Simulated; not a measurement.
# Hf2P2, PBE: a self-consistent calculation at fixed positions

Program: an electronic-structure code (development build), plane waves with its own PAW datasets. The cell is a known structure type with other elements put in, then strained and with its atoms displaced. It was generated, and needn't be a real material.

## Input

Lengths are in Å, energies in eV and positions fractional. Keys for the starting density, mixing and convergence are left out.

```yaml
crystal:
  lattice:
    - [0.011714, 3.304744, 0.032322]
    - [3.451673, 0.011714, 0.041508]
    - [1.660706, 1.602952, -5.760319]
  atoms:
    - { symbol: Hf, position: [0.007344, 0.979825, 0.000985] }
    - { symbol: Hf, position: [0.745388, 0.252573, 0.495923] }
    - { symbol: P, position: [0.490171, 0.500027, 0.003507] }
    - { symbol: P, position: [0.227484, 0.772707, 0.497725] }
kpoints:
  mp_grid: { grid: [6, 5, 3], shift: [0.0, 0.0, 0.0] }
magnetization:
  spin_polarized: false
scf:
  occupations: { method: fermi_dirac }
  lower_state_search: "off"
hamiltonian:
  pseudopotentials: { kind: paw }
  xc: pbe
basis:
  ecutwfc: 420
```

## Result

- Free energy: -32955.5151 eV per cell, -8238.8788 eV per atom (its zero depends on the PAW datasets)
- Energy extrapolated to zero smearing: -32955.4714 eV per cell
- Valence electrons: 62
- k-points at the start of the run: 46
- Spin: not polarised

Electrons near each atom are the smooth valence density's integral over a sphere (radii in Å: Hf 1.40, P 1.39). The spheres may overlap, only waves up to 11 Å⁻¹ are summed, and the values aren't ionic charges.

| Atom | Electrons |
|---|---|
| Hf 1 | 24.48 |
| Hf 2 | 24.48 |
| P 3 | 5.19 |
| P 4 | 5.19 |

Long-wave Fourier components of the smooth valence density, as the integral over the cell of the density times exp(-iG·r), in electrons:

| h k l | d, Å | Re | Im |
|---|---|---|---|
| 0 0 1 | 5.795 | 0.01 | -0.86 |
| 0 1 0 | 3.329 | 16.2 | -14.0 |
| 0 1 1 | 3.286 | 15.6 | 18.6 |
| 1 0 0 | 3.194 | 15.8 | 15.1 |
| 1 0 1 | 3.162 | 16.6 | -17.0 |
| 0 0 2 | 2.898 | 37.6 | 0.64 |
| 0 1 -1 | 2.605 | 14.7 | 16.5 |
| 0 1 2 | 2.543 | 14.8 | -12.4 |
| 1 0 -1 | 2.535 | 14.1 | -14.9 |
| 1 0 2 | 2.488 | 13.0 | 13.1 |
| 1 1 1 | 2.394 | -0.03 | 0.55 |
| 1 -1 0 | 2.379 | -0.16 | -3.33 |
| 1 1 0 | 2.237 | 28.6 | 1.31 |
| 1 -1 1 | 2.203 | 27.8 | -1.19 |

This state isn't known to be the ground state.
